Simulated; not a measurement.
# Cd4Pt4Nd4, PBE: a self-consistent calculation at fixed positions

Program: an electronic-structure code (development build), plane waves with its own PAW datasets. The cell is a known structure type with other elements put in, then strained and with its atoms displaced. It was generated, and needn't be a real material.

## Input

Lengths are in Å, energies in eV and positions fractional. Keys for the starting density, mixing and convergence are left out.

```yaml
crystal:
  lattice:
    - [7.481976, 0.008968, 0.009062]
    - [0.005351, 4.402968, -0.012117]
    - [0.010543, -0.023627, 8.66475]
  atoms:
    - { symbol: Cd, position: [0.128553, 0.309807, 0.045058] }
    - { symbol: Cd, position: [0.353967, 0.767701, 0.573184] }
    - { symbol: Cd, position: [0.640235, 0.253682, 0.424879] }
    - { symbol: Cd, position: [0.838946, 0.722401, 0.922544] }
    - { symbol: Pt, position: [0.265866, 0.236656, 0.386803] }
    - { symbol: Pt, position: [0.23179, 0.751196, 0.867428] }
    - { symbol: Pt, position: [0.744296, 0.225393, 0.121174] }
    - { symbol: Pt, position: [0.73733, 0.726437, 0.637081] }
    - { symbol: Nd, position: [0.033188, 0.269447, 0.695008] }
    - { symbol: Nd, position: [0.467931, 0.733478, 0.177142] }
    - { symbol: Nd, position: [0.544785, 0.265704, 0.824453] }
    - { symbol: Nd, position: [0.971228, 0.761268, 0.310072] }
kpoints:
  mp_grid: { grid: [3, 4, 2], shift: [0.5, 0.0, 0.5] }
magnetization:
  spin_polarized: false
scf:
  occupations: { method: fermi_dirac, width: 0.0484 }
  lower_state_search: "off"
hamiltonian:
  pseudopotentials: { kind: paw }
  xc: pbe
basis:
  ecutwfc: 420
```

## Result

- Free energy: -112435.0741 eV per cell, -9369.5895 eV per atom (its zero depends on the PAW datasets)
- Energy extrapolated to zero smearing: -112434.6680 eV per cell
- Valence electrons: 208
- k-points at the start of the run: 12
- Spin: not polarised

Electrons near each atom are the smooth valence density's integral over a sphere (radii in Å: Cd 1.40, Pt 1.40, Nd 1.40). The spheres may overlap, only waves up to 11 Å⁻¹ are summed, and the values aren't ionic charges.

| Atom | Electrons |
|---|---|
| Cd 1 | 18.86 |
| Cd 2 | 18.86 |
| Cd 3 | 18.82 |
| Cd 4 | 18.94 |
| Pt 5 | 16.91 |
| Pt 6 | 16.99 |
| Pt 7 | 16.96 |
| Pt 8 | 16.96 |
| Nd 9 | 11.51 |
| Nd 10 | 11.48 |
| Nd 11 | 11.52 |
| Nd 12 | 11.45 |

Long-wave Fourier components of the smooth valence density, as its integral over the cell times exp(-iG·r), in electrons:

| h k l | d, Å | Re | Im |
|---|---|---|---|
| 0 0 1 | 8.665 | 3.21 | 6.09 |
| 1 0 0 | 7.482 | -1.84 | 2.64 |
| 1 0 1 | 5.670 | 26.8 | 7.77 |
| 1 0 -1 | 5.656 | 23.9 | 0.96 |
| 0 1 0 | 4.403 | -8.43 | 0.87 |
| 0 0 2 | 4.332 | 16.3 | 5.50 |
| 0 1 -1 | 3.934 | 23.7 | 4.06 |
| 0 1 1 | 3.917 | -39.3 | -3.63 |
| 1 1 0 | 3.799 | -3.32 | 0.13 |
| 1 -1 0 | 3.791 | -6.53 | -1.42 |
| 1 0 2 | 3.753 | 9.55 | -1.94 |
| 1 0 -2 | 3.745 | -10.7 | -7.29 |
| 2 0 0 | 3.741 | -35.5 | -6.81 |
| 1 1 -1 | 3.483 | -15.9 | 9.03 |

This state isn't known to be the ground state.
